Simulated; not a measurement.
# Fe2B4, PBE with spin-orbit coupling: a self-consistent calculation at fixed positions

Program: an electronic-structure code (development build), plane waves with its own PAW datasets. The cell is a known structure type with other elements put in, at an estimated volume. It was generated, and needn't be a real material.

## Input

Lengths are in Å, energies in eV and positions fractional. Keys for the starting density, mixing and convergence are left out.

```yaml
crystal:
  lattice:
    - [0.0, 1.977737, 3.37906]
    - [0.0, -1.977737, 3.37906]
    - [3.485221, 1.977737, 0.0]
  atoms:
    - { symbol: Fe, position: [0.0, 0.0, 0.0], spin: 4, spin_axis: [0.86972, 0.49354, 0.0] }
    - { symbol: Fe, position: [0.25, 0.25, 0.5], spin: 4, spin_axis: [0.86972, 0.49354, 0.0] }
    - { symbol: B, position: [0.667, 0.333, 0.666] }
    - { symbol: B, position: [0.333, 0.667, 0.334] }
    - { symbol: B, position: [0.583, 0.917, 0.834] }
    - { symbol: B, position: [0.917, 0.583, 0.166] }
kpoints:
  mp_grid: { grid: [6, 6, 5], shift: [0.5, 0.5, 0.0] }
magnetization:
  noncollinear: true
  spin_orbit: true
scf:
  occupations: { method: fermi_dirac }
hamiltonian:
  pseudopotentials: { kind: paw_fr }
  xc: pbe
basis:
  ecutwfc: 420
```

## Result

- Free energy: -9585.4489 eV per cell, -1597.5748 eV per atom (its zero depends on the PAW datasets)
- Energy extrapolated to zero smearing: -9585.4462 eV per cell
- Valence electrons: 44
- k-points at the start of the run: 54
- Spin: spinor wavefunctions, with every site's spin moment under 0.01 μB

Electrons near each atom are the smooth valence density's integral over a sphere (radii in Å: Fe 1.40, B 1.15). The spheres may overlap, only waves up to 11 Å⁻¹ are summed, and the values aren't ionic charges.

| Atom | Electrons |
|---|---|
| Fe 1 | 16.86 |
| Fe 2 | 16.86 |
| B 3 | 2.96 |
| B 4 | 2.96 |
| B 5 | 2.96 |
| B 6 | 2.96 |

Long-wave Fourier components of the smooth valence density, as its integral over the cell times exp(-iG·r), in electrons:

| h k l | d, Å | Re | Im |
|---|---|---|---|
| 0 1 0 | 3.066 | 10.3 | -10.3 |
| 0 1 -1 | 3.066 | 10.3 | 10.3 |
| 1 0 0 | 3.066 | 10.3 | -10.3 |
| 1 0 1 | 3.066 | 10.3 | 10.3 |
| 1 1 1 | 2.426 | 18.1 | 0.00 |
| 1 1 -1 | 2.426 | 18.1 | 0.00 |
| 0 1 1 | 1.921 | 8.84 | 8.84 |
| 0 1 -2 | 1.921 | 8.84 | -8.84 |
| 1 0 2 | 1.921 | 8.84 | -8.84 |
| 1 0 -1 | 1.921 | 8.84 | 8.84 |
| 1 2 0 | 1.885 | 7.48 | 7.48 |
| 1 2 -1 | 1.885 | 7.48 | -7.48 |
| 2 1 0 | 1.885 | 7.48 | 7.48 |
| 2 1 1 | 1.885 | 7.48 | -7.48 |

This state isn't known to be the ground state.
